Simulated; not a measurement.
# F6Li2, a composed functional: a self-consistent calculation at fixed positions

Program: an electronic-structure code (development build), plane waves with its own PAW datasets. The cell is a known structure type with other elements put in, then strained and with its atoms displaced. It was generated, and needn't be a real material.

## Input

Lengths are in Å, energies in eV and positions fractional. Keys for the starting density, mixing and convergence are left out.

```yaml
crystal:
  lattice:
    - [5.400858, 0.020643, 0.054138]
    - [-2.682552, 4.794964, -0.074645]
    - [-2.649164, 1.545463, 4.57136]
  atoms:
    - { symbol: F, position: [0.829038, 0.775279, 0.786973] }
    - { symbol: F, position: [0.289341, 0.292473, 0.755326] }
    - { symbol: F, position: [0.705569, 0.219175, 0.769096] }
    - { symbol: F, position: [0.18986, 0.255564, 0.235053] }
    - { symbol: F, position: [0.707735, 0.713705, 0.228045] }
    - { symbol: F, position: [0.365813, 0.874321, 0.220209] }
    - { symbol: Li, position: [0.018814, 0.981967, 0.008914] }
    - { symbol: Li, position: [0.453649, 0.467142, 0.472015] }
kpoints:
  mp_grid: { grid: [4, 4, 4], shift: [0.5, 0.0, 0.5] }
magnetization:
  spin_polarized: false
scf:
  occupations: { method: fermi_dirac, width: 0.0533 }
  lower_state_search: "off"
hamiltonian:
  pseudopotentials: { kind: paw }
  xc: { exchange: r2scan, correlation: pbe }
basis:
  ecutwfc: 500
```

## Result

- Free energy: -5257.6077 eV per cell, -657.2010 eV per atom (its zero depends on the PAW datasets)
- Energy extrapolated to zero smearing: -5257.4865 eV per cell
- Valence electrons: 48
- k-points at the start of the run: 32
- Spin: not polarised

Electrons near each atom are the smooth valence density's integral over a sphere (radii in Å: F 0.96, Li 1.40). The spheres may overlap, only waves up to 11 Å⁻¹ are summed, and the values aren't ionic charges.

| Atom | Electrons |
|---|---|
| F 1 | 6.47 |
| F 2 | 6.47 |
| F 3 | 6.42 |
| F 4 | 6.50 |
| F 5 | 6.44 |
| F 6 | 6.45 |
| Li 7 | 4.23 |
| Li 8 | 4.13 |

Long-wave Fourier components of the smooth valence density, as its integral over the cell times exp(-iG·r), in electrons:

| h k l | d, Å | Re | Im |
|---|---|---|---|
| 0 0 1 | 4.613 | 5.09 | -0.53 |
| 0 1 0 | 4.567 | 3.37 | -1.94 |
| 1 0 0 | 4.481 | -3.69 | 0.08 |
| 1 -1 -1 | 4.407 | -3.80 | -0.56 |
| 1 -1 0 | 3.933 | 15.4 | -0.37 |
| 0 1 1 | 3.910 | 14.7 | 0.30 |
| 1 0 -1 | 3.887 | 13.1 | -1.70 |
| 0 1 -1 | 2.834 | -4.08 | 3.52 |
| 1 0 1 | 2.801 | -4.88 | 4.02 |
| 1 1 0 | 2.764 | -9.63 | -0.38 |
| 1 -1 -2 | 2.749 | -6.93 | -1.73 |
| 1 -2 -1 | 2.745 | -5.95 | -6.33 |
| 2 -1 -1 | 2.700 | -6.28 | 1.87 |
| 1 -1 1 | 2.413 | 4.41 | -1.09 |

This state isn't known to be the ground state.
